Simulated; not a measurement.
# Ba2H2I2, PBE: a self-consistent calculation at fixed positions

Program: an electronic-structure code (development build), plane waves with its own PAW datasets. The cell is strained, with displaced atoms. It was generated, and needn't be a real material.

## Input

Lengths are in Å, energies in eV and positions fractional. Keys for the starting density, mixing and convergence are left out.

```yaml
crystal:
  lattice:
    - [4.745992, -0.029355, -0.038802]
    - [-0.029355, 4.766065, -0.05831]
    - [-0.063226, -0.095013, 7.67964]
  atoms:
    - { symbol: Ba, position: [0.996984, 0.498816, 0.179803] }
    - { symbol: Ba, position: [0.506338, 0.997696, 0.809989] }
    - { symbol: H, position: [0.990129, 0.999955, 0.99813] }
    - { symbol: H, position: [0.503874, 0.499207, 0.995611] }
    - { symbol: I, position: [0.001573, 0.497956, 0.681998] }
    - { symbol: I, position: [0.506899, 0.001727, 0.31972] }
kpoints:
  mp_grid: { grid: [4, 4, 3], shift: [0.5, 0.5, 0.5] }
magnetization:
  spin_polarized: false
scf:
  occupations: { method: fermi_dirac }
  lower_state_search: "off"
hamiltonian:
  pseudopotentials: { kind: paw }
  xc: pbe
basis:
  ecutwfc: 420
```

## Result

- Free energy: -26963.9184 eV per cell, -4493.9864 eV per atom (its zero depends on the PAW datasets)
- Energy extrapolated to zero smearing: -26963.9184 eV per cell
- Valence electrons: 56
- k-points at the start of the run: 24
- Spin: not polarised

Electrons near each atom are the smooth valence density's integral over a sphere (radii in Å: Ba 1.40, H 0.66, I 1.40). The spheres may overlap, only waves up to 11 Å⁻¹ are summed, and the values aren't ionic charges.

| Atom | Electrons |
|---|---|
| Ba 1 | 7.33 |
| Ba 2 | 7.34 |
| H 3 | 0.62 |
| H 4 | 0.62 |
| I 5 | 15.16 |
| I 6 | 15.15 |

Long-wave Fourier components of the smooth valence density, as its integral over the cell times exp(-iG·r), in electrons:

| h k l | d, Å | Re | Im |
|---|---|---|---|
| 0 0 1 | 7.677 | -4.47 | 0.32 |
| 0 1 0 | 4.765 | 0.00 | -0.29 |
| 1 0 0 | 4.745 | 0.01 | 0.91 |
| 0 1 -1 | 4.094 | -0.35 | 13.4 |
| 1 0 -1 | 4.067 | -0.07 | -13.2 |
| 1 0 1 | 4.007 | 0.93 | 13.2 |
| 0 1 1 | 4.004 | -0.51 | -13.1 |
| 0 0 2 | 3.839 | -20.6 | -0.19 |
| 1 -1 0 | 3.384 | -28.9 | 0.82 |
| 1 1 0 | 3.341 | -28.5 | 0.60 |
| 1 -1 1 | 3.103 | 7.43 | -0.27 |
| 1 1 -1 | 3.097 | 7.17 | -0.07 |
| 1 -1 -1 | 3.090 | 7.67 | -0.05 |
| 1 1 1 | 3.031 | 7.82 | -0.31 |

This state isn't known to be the ground state.
